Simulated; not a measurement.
# Ag2Cd4Ga2S8, r2SCAN: a self-consistent calculation at fixed positions

Program: an electronic-structure code (development build), plane waves with its own PAW datasets. The cell is strained, with displaced atoms. It was generated, and needn't be a real material.

## Input

Lengths are in Å, energies in eV and positions fractional. Keys for the starting density, mixing and convergence are left out.

```yaml
crystal:
  lattice:
    - [8.371511, -0.016148, -0.178444]
    - [-0.013767, 7.003022, 0.142871]
    - [-0.144724, 0.135912, 6.81994]
  atoms:
    - { symbol: Ag, position: [0.004298, 0.341749, 0.512216] }
    - { symbol: Ag, position: [0.502822, 0.65932, 0.001247] }
    - { symbol: Cd, position: [0.261272, 0.828774, 0.50099] }
    - { symbol: Cd, position: [0.243381, 0.168687, 0.010299] }
    - { symbol: Cd, position: [0.74449, 0.835725, 0.508734] }
    - { symbol: Cd, position: [0.755709, 0.171436, 0.009454] }
    - { symbol: Ga, position: [0.490672, 0.331495, 0.50206] }
    - { symbol: Ga, position: [0.006182, 0.676729, 0.007598] }
    - { symbol: S, position: [0.26735, 0.180074, 0.383916] }
    - { symbol: S, position: [0.233134, 0.836315, 0.901567] }
    - { symbol: S, position: [0.727726, 0.153941, 0.403944] }
    - { symbol: S, position: [0.758858, 0.830559, 0.88764] }
    - { symbol: S, position: [0.005898, 0.678685, 0.354517] }
    - { symbol: S, position: [0.498742, 0.324336, 0.85944] }
    - { symbol: S, position: [0.504303, 0.650243, 0.396444] }
    - { symbol: S, position: [0.997856, 0.354687, 0.899404] }
kpoints:
  mp_grid: { grid: [2, 3, 3], shift: [0.0, 0.0, 0.5] }
magnetization:
  spin_polarized: false
scf:
  occupations: { method: fermi_dirac }
  lower_state_search: "off"
hamiltonian:
  pseudopotentials: { kind: paw }
  xc: r2scan
basis:
  ecutwfc: 500
```

## Result

- Free energy: -63118.2128 eV per cell, -3944.8883 eV per atom (its zero depends on the PAW datasets)
- Energy extrapolated to zero smearing: -63118.2127 eV per cell
- Valence electrons: 192
- k-points at the start of the run: 10
- Spin: not polarised

Electrons near each atom are the smooth valence density's integral over a sphere (radii in Å: Ag 1.40, Cd 1.40, Ga 1.40, S 1.32). The spheres may overlap, only waves up to 11 Å⁻¹ are summed, and the values aren't ionic charges.

| Atom | Electrons |
|---|---|
| Ag 1 | 17.95 |
| Ag 2 | 17.98 |
| Cd 3 | 18.65 |
| Cd 4 | 18.73 |
| Cd 5 | 18.80 |
| Cd 6 | 18.67 |
| Ga 7 | 12.03 |
| Ga 8 | 12.00 |
| S 9 | 5.38 |
| S 10 | 5.35 |
| S 11 | 5.38 |
| S 12 | 5.34 |
| S 13 | 5.34 |
| S 14 | 5.33 |
| S 15 | 5.38 |
| S 16 | 5.36 |

Long-wave Fourier components of the smooth valence density, as the integral over the cell of the density times exp(-iG·r), in electrons:

| h k l | d, Å | Re | Im |
|---|---|---|---|
| 1 0 0 | 8.366 | -0.99 | -1.30 |
| 0 1 0 | 6.999 | 5.18 | 0.23 |
| 0 0 1 | 6.811 | 0.24 | -0.55 |
| 1 0 -1 | 5.395 | -2.47 | 0.38 |
| 1 -1 0 | 5.375 | 0.66 | 9.68 |
| 1 1 0 | 5.361 | -0.81 | -6.62 |
| 1 0 1 | 5.176 | -6.02 | 0.40 |
| 0 1 1 | 4.982 | 0.00 | -11.9 |
| 0 1 -1 | 4.786 | -0.13 | -9.96 |
| 1 -1 -1 | 4.344 | 8.13 | -3.06 |
| 1 1 1 | 4.220 | 9.18 | -2.18 |
| 1 1 -1 | 4.205 | 7.14 | -1.29 |
| 2 0 0 | 4.183 | -12.1 | -0.98 |
| 1 -1 1 | 4.105 | 4.56 | -2.06 |

This state isn't known to be the ground state.
